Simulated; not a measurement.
# Te2Ti2, a composed functional: a self-consistent calculation at fixed positions

Program: an electronic-structure code (development build), plane waves with its own PAW datasets. The cell is strained, with displaced atoms. It was generated, and needn't be a real material.

## Input

Lengths are in Å, energies in eV and positions fractional. Keys for the starting density, mixing and convergence are left out.

```yaml
crystal:
  lattice:
    - [3.925729, 0.042606, 0.007561]
    - [-1.925966, 3.353442, -0.015108]
    - [0.0126, -0.021798, 6.578384]
  atoms:
    - { symbol: Te, position: [0.27861, 0.689413, 0.23447] }
    - { symbol: Te, position: [0.703883, 0.347165, 0.747915] }
    - { symbol: Ti, position: [0.020087, 0.986547, 0.984877] }
    - { symbol: Ti, position: [0.97875, 0.983151, 0.476653] }
kpoints:
  mp_grid: { grid: [5, 5, 3], shift: [0.0, 0.0, 0.0] }
magnetization:
  spin_polarized: false
scf:
  occupations: { method: tetrahedron }
  lower_state_search: "off"
hamiltonian:
  pseudopotentials: { kind: paw }
  xc: { exchange: r2scan, correlation: pbe }
basis:
  ecutwfc: 500
```

## Result

- Free energy: -18999.2725 eV per cell, -4749.8181 eV per atom (its zero depends on the PAW datasets)
- Valence electrons: 56
- k-points at the start of the run: 38
- Spin: not polarised

Electrons near each atom are the smooth valence density's integral over a sphere (radii in Å: Te 1.40, Ti 1.40). The spheres may overlap, only waves up to 11 Å⁻¹ are summed, and the values aren't ionic charges.

| Atom | Electrons |
|---|---|
| Te 1 | 14.43 |
| Te 2 | 14.36 |
| Ti 3 | 10.97 |
| Ti 4 | 10.84 |

Long-wave Fourier components of the smooth valence density, as its integral over the cell times exp(-iG·r), in electrons:

| h k l | d, Å | Re | Im |
|---|---|---|---|
| 0 0 1 | 6.578 | 1.26 | -0.48 |
| 1 0 0 | 3.425 | 11.1 | -0.23 |
| 0 1 0 | 3.374 | 6.06 | 2.68 |
| 1 -1 0 | 3.361 | 0.50 | -4.10 |
| 0 0 2 | 3.289 | -5.09 | 1.52 |
| 1 0 1 | 3.038 | -18.2 | -4.36 |
| 1 0 -1 | 3.038 | 18.1 | -1.54 |
| 0 1 -1 | 3.010 | -16.7 | 3.12 |
| 1 -1 1 | 3.001 | 11.7 | 0.54 |
| 0 1 1 | 2.994 | 16.2 | -1.50 |
| 1 -1 -1 | 2.985 | -13.2 | -2.85 |
| 1 0 2 | 2.373 | 13.3 | 3.15 |
| 1 0 -2 | 2.373 | 16.0 | -3.02 |
| 0 1 -2 | 2.363 | 17.2 | -2.99 |

This state isn't known to be the ground state.
